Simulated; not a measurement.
# Sb4As2F4, a composed functional: a self-consistent calculation at fixed positions

Program: an electronic-structure code (development build), plane waves with its own PAW datasets. The cell is a known structure type with other elements put in, at an estimated volume. It was generated, and needn't be a real material.

## Input

Lengths are in Å, energies in eV and positions fractional. Keys for the starting density, mixing and convergence are left out.

```yaml
crystal:
  lattice:
    - [0.0, 3.689263, 0.0]
    - [5.008787, -1.844631, 0.0]
    - [-0.043947, 1.844631, -10.52697]
  atoms:
    - { symbol: Sb, position: [0.9548, 0.7341, 0.8245] }
    - { symbol: Sb, position: [0.0452, 0.2659, 0.1755] }
    - { symbol: Sb, position: [0.8119, 0.2259, 0.6021] }
    - { symbol: Sb, position: [0.1881, 0.7741, 0.3979] }
    - { symbol: As, position: [0.3942, 0.7728, 0.9844] }
    - { symbol: As, position: [0.6058, 0.2272, 0.0156] }
    - { symbol: F, position: [0.2114, 0.1852, 0.7624] }
    - { symbol: F, position: [0.7886, 0.8148, 0.2376] }
    - { symbol: F, position: [0.5937, 0.779, 0.5916] }
    - { symbol: F, position: [0.4063, 0.221, 0.4084] }
kpoints:
  mp_grid: { grid: [5, 4, 2], shift: [0.0, 0.0, 0.0] }
magnetization:
  spin_polarized: false
scf:
  occupations: { method: gaussian, width: 0.0139 }
  lower_state_search: "off"
hamiltonian:
  pseudopotentials: { kind: paw }
  xc:
    exchange: { pbe: { weight: 1.0, kappa: 1.069, mu: 0.1646 } }
    correlation: lda
basis:
  ecutwfc: 420
```

## Result

- Free energy: -38967.8553 eV per cell, -3896.7855 eV per atom (its zero depends on the PAW datasets)
- Energy extrapolated to zero smearing: -38967.8550 eV per cell
- Valence electrons: 118
- k-points at the start of the run: 22
- Spin: not polarised

Electrons near each atom are the smooth valence density's integral over a sphere (radii in Å: Sb 1.40, As 1.40, F 0.96). The spheres may overlap, only waves up to 11 Å⁻¹ are summed, and the values aren't ionic charges.

| Atom | Electrons |
|---|---|
| Sb 1 | 13.14 |
| Sb 2 | 13.14 |
| Sb 3 | 12.76 |
| Sb 4 | 12.76 |
| As 5 | 14.36 |
| As 6 | 14.36 |
| F 7 | 6.66 |
| F 8 | 6.66 |
| F 9 | 6.66 |
| F 10 | 6.66 |

Long-wave Fourier components of the smooth valence density, as its integral over the cell times exp(-iG·r), in electrons:

| h k l | d, Å | Re | Im |
|---|---|---|---|
| 0 0 1 | 10.527 | 8.33 | 0.00 |
| 0 0 2 | 5.263 | 10.2 | 0.00 |
| 0 1 0 | 5.009 | 12.0 | 0.00 |
| 0 1 -1 | 4.530 | 2.74 | 0.00 |
| 0 1 1 | 4.516 | -6.25 | 0.00 |
| 0 1 -2 | 3.636 | 28.8 | 0.00 |
| 0 1 2 | 3.621 | -25.8 | 0.00 |
| 0 0 3 | 3.509 | 7.43 | 0.00 |
| 1 -1 1 | 3.417 | 2.08 | 0.00 |
| 1 0 0 | 3.417 | 2.10 | 0.00 |
| 1 -1 0 | 3.415 | -12.8 | 0.00 |
| 1 0 1 | 3.415 | -12.7 | 0.00 |
| 1 0 -1 | 3.107 | 0.11 | 0.00 |
| 1 -1 2 | 3.107 | 0.10 | 0.00 |

This state isn't known to be the ground state.
